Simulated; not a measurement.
# Fe4Al2B4, PBE: a self-consistent calculation at fixed positions

Program: an electronic-structure code (development build), plane waves with its own PAW datasets. The cell is disordered. It was generated, and needn't be a real material.

## Input

Lengths are in Å, energies in eV and positions fractional. Keys for the starting density, mixing and convergence are left out.

```yaml
crystal:
  lattice:
    - [4.397007, -0.427979, -0.00811]
    - [-0.206858, 4.854215, -0.325093]
    - [1.09382, -0.080556, 4.377609]
  atoms:
    - { symbol: Fe, position: [0.123953, 0.989702, 0.826785] }
    - { symbol: Fe, position: [0.475325, 0.891687, 0.355549] }
    - { symbol: Fe, position: [0.645477, 0.697178, 0.766169] }
    - { symbol: Fe, position: [0.105716, 0.488447, 0.862704] }
    - { symbol: Al, position: [0.976135, 0.786605, 0.287108] }
    - { symbol: Al, position: [0.591945, 0.179476, 0.950875] }
    - { symbol: B, position: [0.865198, 0.250474, 0.534046] }
    - { symbol: B, position: [0.200093, 0.484947, 0.377434] }
    - { symbol: B, position: [0.458065, 0.279701, 0.584451] }
    - { symbol: B, position: [0.615695, 0.49207, 0.269579] }
kpoints:
  mp_grid: { grid: [4, 4, 4], shift: [0.5, 0.5, 0.0] }
magnetization:
  spin_polarized: false
scf:
  occupations: { method: fermi_dirac, width: 0.0162 }
  lower_state_search: "off"
hamiltonian:
  pseudopotentials: { kind: paw }
  xc: pbe
basis:
  ecutwfc: 420
```

## Result

- Free energy: -19615.7617 eV per cell, -1961.5762 eV per atom (its zero depends on the PAW datasets)
- Energy extrapolated to zero smearing: -19615.7563 eV per cell
- Valence electrons: 82
- k-points at the start of the run: 32
- Spin: not polarised

Electrons near each atom are the smooth valence density's integral over a sphere (radii in Å: Fe 1.40, Al 1.40, B 1.15). The spheres may overlap, only waves up to 11 Å⁻¹ are summed, and the values aren't ionic charges.

| Atom | Electrons |
|---|---|
| Fe 1 | 16.34 |
| Fe 2 | 16.54 |
| Fe 3 | 16.14 |
| Fe 4 | 16.42 |
| Al 5 | 3.33 |
| Al 6 | 3.27 |
| B 7 | 3.06 |
| B 8 | 3.19 |
| B 9 | 3.47 |
| B 10 | 3.29 |

Long-wave Fourier components of the smooth valence density, as its integral over the cell times exp(-iG·r), in electrons:

| h k l | d, Å | Re | Im |
|---|---|---|---|
| 0 1 0 | 4.813 | 2.56 | 17.2 |
| 0 0 1 | 4.371 | 3.60 | 22.0 |
| 1 0 0 | 4.256 | -2.64 | -7.79 |
| 1 0 1 | 3.478 | 18.6 | 10.3 |
| 1 -1 0 | 3.398 | -0.08 | 7.91 |
| 0 1 -1 | 3.340 | -3.18 | 5.72 |
| 0 1 1 | 3.141 | -9.93 | -8.78 |
| 1 -1 1 | 3.040 | 8.00 | 15.0 |
| 1 1 0 | 3.013 | -13.4 | -17.3 |
| 1 0 -1 | 2.748 | 12.9 | -20.6 |
| 1 1 1 | 2.640 | 5.31 | 3.63 |
| 1 -1 -1 | 2.427 | 2.26 | -18.2 |
| 0 2 0 | 2.407 | 13.6 | 6.85 |
| 1 1 -1 | 2.348 | -2.27 | 3.66 |

This state isn't known to be the ground state.
